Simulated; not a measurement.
# Ni2F12Pt2, PBE +U: a self-consistent calculation at fixed positions

Program: an electronic-structure code (development build), plane waves with its own PAW datasets. The cell matches entry 1536617 of the Crystallography Open Database, at 1.028 times its volume per atom.

## Input

Lengths are in Å, energies in eV and positions fractional. Keys for the starting density, mixing and convergence are left out.

```yaml
crystal:
  lattice:
    - [0.0, 2.87257432, 9.20405778]
    - [4.97543913, 0.0, 0.0]
    - [0.0, -2.87257432, 4.60202889]
  atoms:
    - { symbol: Ni, position: [0.0, 0.5, 0.5] }
    - { symbol: Ni, position: [0.5, 0.0, 0.5] }
    - { symbol: F, position: [0.4345, 0.8075, 0.882] }
    - { symbol: F, position: [0.9345, 0.3075, 0.882] }
    - { symbol: F, position: [0.062, 0.82, 0.627] }
    - { symbol: F, position: [0.562, 0.32, 0.627] }
    - { symbol: F, position: [0.2545, 0.3725, 0.242] }
    - { symbol: F, position: [0.7545, 0.8725, 0.242] }
    - { symbol: F, position: [0.0655, 0.6925, 0.118] }
    - { symbol: F, position: [0.5655, 0.1925, 0.118] }
    - { symbol: F, position: [0.438, 0.68, 0.373] }
    - { symbol: F, position: [0.938, 0.18, 0.373] }
    - { symbol: F, position: [0.2455, 0.1275, 0.758] }
    - { symbol: F, position: [0.7455, 0.6275, 0.758] }
    - { symbol: Pt, position: [0.0, 0.0, 0.0] }
    - { symbol: Pt, position: [0.5, 0.5, 0.0] }
kpoints:
  mp_grid: { grid: [3, 4, 5], shift: [0.5, 0.5, 0.5] }
magnetization:
  spin_polarized: true
scf:
  occupations: { method: fermi_dirac }
hamiltonian:
  pseudopotentials: { kind: paw }
  xc: pbe
  hubbard:
    projectors: all-electron-ortho-atomic
    sites: [{ species: Ni, l: d, u_eff: 6.43 }]
basis:
  ecutwfc: 420
```

## Result

- Free energy: -46414.2748 eV per cell, -2900.8922 eV per atom (its zero depends on the PAW datasets)
- Energy extrapolated to zero smearing: -46414.2748 eV per cell
- Valence electrons: 156
- k-points at the start of the run: 30
- Spin: collinear
- Total spin moment of the cell: about 4.0 μB

Electrons near each atom are the smooth valence density's integral over a sphere (radii in Å: Ni 1.38, F 0.96, Pt 1.40). The spheres may overlap, only waves up to 11 Å⁻¹ are summed, and the values aren't ionic charges. The spin moments are the program's own, from other spheres that don't overlap.

| Atom | Electrons | Spin moment, μB |
|---|---|---|
| Ni 1 | 17.67 | 1.74 |
| Ni 2 | 17.67 | 1.74 |
| F 3 | 6.75 | 0.02 |
| F 4 | 6.75 | 0.02 |
| F 5 | 6.75 | 0.02 |
| F 6 | 6.75 | 0.02 |
| F 7 | 6.75 | 0.02 |
| F 8 | 6.75 | 0.02 |
| F 9 | 6.75 | 0.02 |
| F 10 | 6.75 | 0.02 |
| F 11 | 6.75 | 0.02 |
| F 12 | 6.75 | 0.02 |
| F 13 | 6.75 | 0.02 |
| F 14 | 6.75 | 0.02 |
| Pt 15 | 17.76 | 0.03 |
| Pt 16 | 17.76 | 0.03 |

Long-wave Fourier components of the smooth valence density, as its integral over the cell times exp(-iG·r), in electrons:

| h k l | d, Å | Re | Im |
|---|---|---|---|
| 2 0 1 | 4.602 | -2.59 | 0.00 |
| 0 0 1 | 4.113 | -1.47 | 0.00 |
| 1 1 0 | 4.113 | -1.47 | 0.00 |
| 1 -1 0 | 4.113 | -1.47 | 0.00 |
| 2 0 0 | 3.655 | 62.5 | 0.00 |
| 1 1 1 | 3.655 | 62.5 | 0.00 |
| 1 -1 1 | 3.655 | 62.5 | 0.00 |
| 2 0 2 | 2.694 | 36.4 | 0.00 |
| 3 1 1 | 2.694 | 36.4 | 0.00 |
| 3 -1 1 | 2.694 | 36.4 | 0.00 |
| 1 1 -1 | 2.488 | 14.4 | 0.00 |
| 1 -1 -1 | 2.488 | 14.4 | 0.00 |
| 0 2 0 | 2.488 | 14.4 | 0.00 |
| 4 0 1 | 2.325 | -8.76 | 0.00 |

This state isn't known to be the ground state.
